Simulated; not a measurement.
# Pr2Si2, r2SCAN: a self-consistent calculation at fixed positions

Program: an electronic-structure code (development build), plane waves with its own PAW datasets. The cell is a known structure type with other elements put in, at an estimated volume. It was generated, and needn't be a real material.

## Input

Lengths are in Å, energies in eV and positions fractional. Keys for the starting density, mixing and convergence are left out.

```yaml
crystal:
  lattice:
    - [4.43413861, 0.0, 0.0]
    - [2.21706931, -5.4765319, 0.0]
    - [0.0, 0.0, -4.00024955]
  atoms:
    - { symbol: Pr, position: [0.1401, 0.7198, 0.75] }
    - { symbol: Pr, position: [0.8599, 0.2802, 0.25] }
    - { symbol: Si, position: [0.4326, 0.1348, 0.75] }
    - { symbol: Si, position: [0.5674, 0.8652, 0.25] }
kpoints:
  mp_grid: { grid: [5, 4, 5], shift: [0.0, 0.5, 0.0] }
magnetization:
  spin_polarized: false
scf:
  occupations: { method: fermi_dirac, width: 0.0129 }
hamiltonian:
  pseudopotentials: { kind: paw }
  xc: r2scan
basis:
  ecutwfc: 500
```

## Result

- Free energy: -15175.5923 eV per cell, -3793.8981 eV per atom (its zero depends on the PAW datasets)
- Energy extrapolated to zero smearing: -15175.5843 eV per cell
- Valence electrons: 34
- k-points at the start of the run: 50 (the crystal's symmetry wasn't imposed)
- Spin: not polarised

Electrons near each atom are the smooth valence density's integral over a sphere (radii in Å: Pr 1.40, Si 1.40). The spheres may overlap, only waves up to 11 Å⁻¹ are summed, and the values aren't ionic charges.

| Atom | Electrons |
|---|---|
| Pr 1 | 10.39 |
| Pr 2 | 10.40 |
| Si 3 | 3.40 |
| Si 4 | 3.40 |

Long-wave Fourier components of the smooth valence density, as the integral over the cell of the density times exp(-iG·r), in electrons:

| h k l | d, Å | Re | Im |
|---|---|---|---|
| 0 1 0 | 5.476 | 0.04 | 0.00 |
| 1 1 0 | 4.110 | 6.39 | -0.01 |
| 1 0 0 | 4.110 | 6.39 | 0.01 |
| 0 1 1 | 3.230 | -9.95 | 0.02 |
| 0 1 -1 | 3.230 | 9.95 | -0.02 |
| 1 1 1 | 2.867 | -8.70 | 0.00 |
| 1 1 -1 | 2.867 | 8.70 | 0.00 |
| 1 0 1 | 2.867 | 8.70 | 0.00 |
| 1 0 -1 | 2.867 | -8.70 | 0.00 |
| 1 2 0 | 2.818 | -9.24 | 0.00 |
| 1 -1 0 | 2.818 | -9.24 | 0.00 |
| 0 2 0 | 2.738 | -9.27 | -0.02 |
| 1 2 1 | 2.304 | -3.85 | 0.01 |
| 1 2 -1 | 2.304 | 3.85 | -0.01 |

This state isn't known to be the ground state. Spin polarisation was switched off, and a magnetic state may lie much lower.
